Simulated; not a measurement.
# Pd4Si4Th2, PBE: a self-consistent calculation at fixed positions

Program: an electronic-structure code (development build), plane waves with its own PAW datasets. The cell is strained, with displaced atoms. It was generated, and needn't be a real material.

## Input

Lengths are in Å, energies in eV and positions fractional. Keys for the starting density, mixing and convergence are left out.

```yaml
crystal:
  lattice:
    - [-2.117505, 2.025675, 5.120103]
    - [4.267165, 0.005571, 0.011221]
    - [2.128647, 6.415432, -5.258234]
  atoms:
    - { symbol: Pd, position: [0.125184, 0.254155, 0.630015] }
    - { symbol: Pd, position: [0.642031, 0.257213, 0.130969] }
    - { symbol: Pd, position: [0.361431, 0.741601, 0.871694] }
    - { symbol: Pd, position: [0.875528, 0.754846, 0.381124] }
    - { symbol: Si, position: [0.047336, 0.368299, 0.30733] }
    - { symbol: Si, position: [0.562776, 0.389764, 0.813748] }
    - { symbol: Si, position: [0.445393, 0.637153, 0.193029] }
    - { symbol: Si, position: [0.930495, 0.645875, 0.691639] }
    - { symbol: Th, position: [0.986388, 0.977872, 0.002126] }
    - { symbol: Th, position: [0.504691, 0.986939, 0.502209] }
kpoints:
  mp_grid: { grid: [4, 5, 3], shift: [0.5, 0.0, 0.0] }
magnetization:
  spin_polarized: false
scf:
  occupations: { method: fermi_dirac }
  lower_state_search: "off"
hamiltonian:
  pseudopotentials: { kind: paw }
  xc: pbe
basis:
  ecutwfc: 420
```

## Result

- Free energy: -56910.8537 eV per cell, -5691.0854 eV per atom (its zero depends on the PAW datasets)
- Energy extrapolated to zero smearing: -56910.7614 eV per cell
- Valence electrons: 112
- k-points at the start of the run: 30
- Spin: not polarised

Electrons near each atom are the smooth valence density's integral over a sphere (radii in Å: Pd 1.40, Si 1.40, Th 1.40). The spheres may overlap, only waves up to 11 Å⁻¹ are summed, and the values aren't ionic charges.

| Atom | Electrons |
|---|---|
| Pd 1 | 17.50 |
| Pd 2 | 17.58 |
| Pd 3 | 17.50 |
| Pd 4 | 17.55 |
| Si 5 | 3.66 |
| Si 6 | 3.58 |
| Si 7 | 3.51 |
| Si 8 | 3.63 |
| Th 9 | 8.47 |
| Th 10 | 8.46 |

Long-wave Fourier components of the smooth valence density, as its integral over the cell times exp(-iG·r), in electrons:

| h k l | d, Å | Re | Im |
|---|---|---|---|
| 0 0 1 | 7.900 | -0.67 | 0.60 |
| 1 0 0 | 5.249 | 2.20 | 1.57 |
| 1 0 -1 | 5.158 | -45.8 | -0.27 |
| 0 1 0 | 3.950 | 5.24 | 1.70 |
| 0 0 2 | 3.950 | 4.72 | -0.21 |
| 1 -1 -1 | 3.936 | 5.53 | -1.41 |
| 1 0 1 | 3.862 | 9.79 | 0.04 |
| 1 0 -2 | 3.755 | -0.71 | 1.68 |
| 0 1 1 | 3.742 | -2.00 | -0.86 |
| 1 -1 0 | 3.728 | -0.52 | 1.07 |
| 0 1 -1 | 3.356 | -0.28 | 0.39 |
| 1 -1 -2 | 3.348 | 0.28 | -1.39 |
| 0 1 2 | 3.004 | -34.8 | 2.86 |
| 1 -1 1 | 2.996 | -34.9 | 0.39 |

This state isn't known to be the ground state.
